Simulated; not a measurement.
# LuH2, r2SCAN +U: a self-consistent calculation at fixed positions

Program: an electronic-structure code (development build), plane waves with its own PAW datasets. The cell is strained, with displaced atoms. It was generated, and needn't be a real material.

## Input

Lengths are in Å, energies in eV and positions fractional. Keys for the starting density, mixing and convergence are left out.

```yaml
crystal:
  lattice:
    - [-0.017001, 2.56238, 2.60792]
    - [2.559421, -0.02814, 2.619059]
    - [2.529577, 2.543675, 0.001704]
  atoms:
    - { symbol: Lu, position: [0.008478, 0.017471, 0.994561] }
    - { symbol: H, position: [0.273867, 0.226545, 0.252515] }
    - { symbol: H, position: [0.751593, 0.73134, 0.750844] }
kpoints:
  mp_grid: { grid: [6, 6, 6], shift: [0.5, 0.0, 0.0] }
magnetization:
  spin_polarized: false
scf:
  occupations: { method: gaussian, width: 0.15 }
  lower_state_search: "off"
hamiltonian:
  pseudopotentials: { kind: paw }
  xc: r2scan
  hubbard:
    projectors: all-electron-ortho-atomic
    sites: [{ species: Lu, l: f, u_eff: 7.05 }]
basis:
  ecutwfc: 500
```

## Result

- Free energy: -14777.7405 eV per cell, -4925.9135 eV per atom (its zero depends on the PAW datasets)
- Energy extrapolated to zero smearing: -14777.7374 eV per cell
- Valence electrons: 27
- k-points at the start of the run: 108
- Spin: not polarised

Electrons near each atom are the smooth valence density's integral over a sphere (radii in Å: Lu 1.40, H 0.66). The spheres may overlap, only waves up to 11 Å⁻¹ are summed, and the values aren't ionic charges.

| Atom | Electrons |
|---|---|
| Lu 1 | 22.84 |
| H 2 | 0.70 |
| H 3 | 0.70 |

Eigenvalues of the Hubbard occupation matrices (for one spin):

- Lu 1 4f: 1.00 1.00 1.00 1.00 1.00 1.00 1.00

Long-wave Fourier components of the smooth valence density, as its integral over the cell times exp(-iG·r), in electrons:

| h k l | d, Å | Re | Im |
|---|---|---|---|
| 0 1 0 | 3.003 | 17.1 | -1.88 |
| 1 0 0 | 2.986 | 16.9 | -0.90 |
| 1 1 1 | 2.959 | 16.9 | -2.18 |
| 0 0 1 | 2.956 | 17.0 | 0.58 |
| 1 1 0 | 2.613 | 14.2 | -2.64 |
| 1 0 1 | 2.567 | 14.3 | -0.17 |
| 0 1 1 | 2.553 | 14.2 | -1.34 |
| 0 1 -1 | 1.834 | 12.2 | -1.52 |
| 1 2 1 | 1.830 | 12.0 | -2.55 |
| 2 1 1 | 1.828 | 12.1 | -2.10 |
| 1 -1 0 | 1.827 | 12.2 | 0.46 |
| 1 0 -1 | 1.821 | 12.2 | -1.05 |
| 1 1 2 | 1.794 | 11.9 | -1.03 |
| 1 2 0 | 1.576 | 8.98 | -2.49 |

This state isn't known to be the ground state.
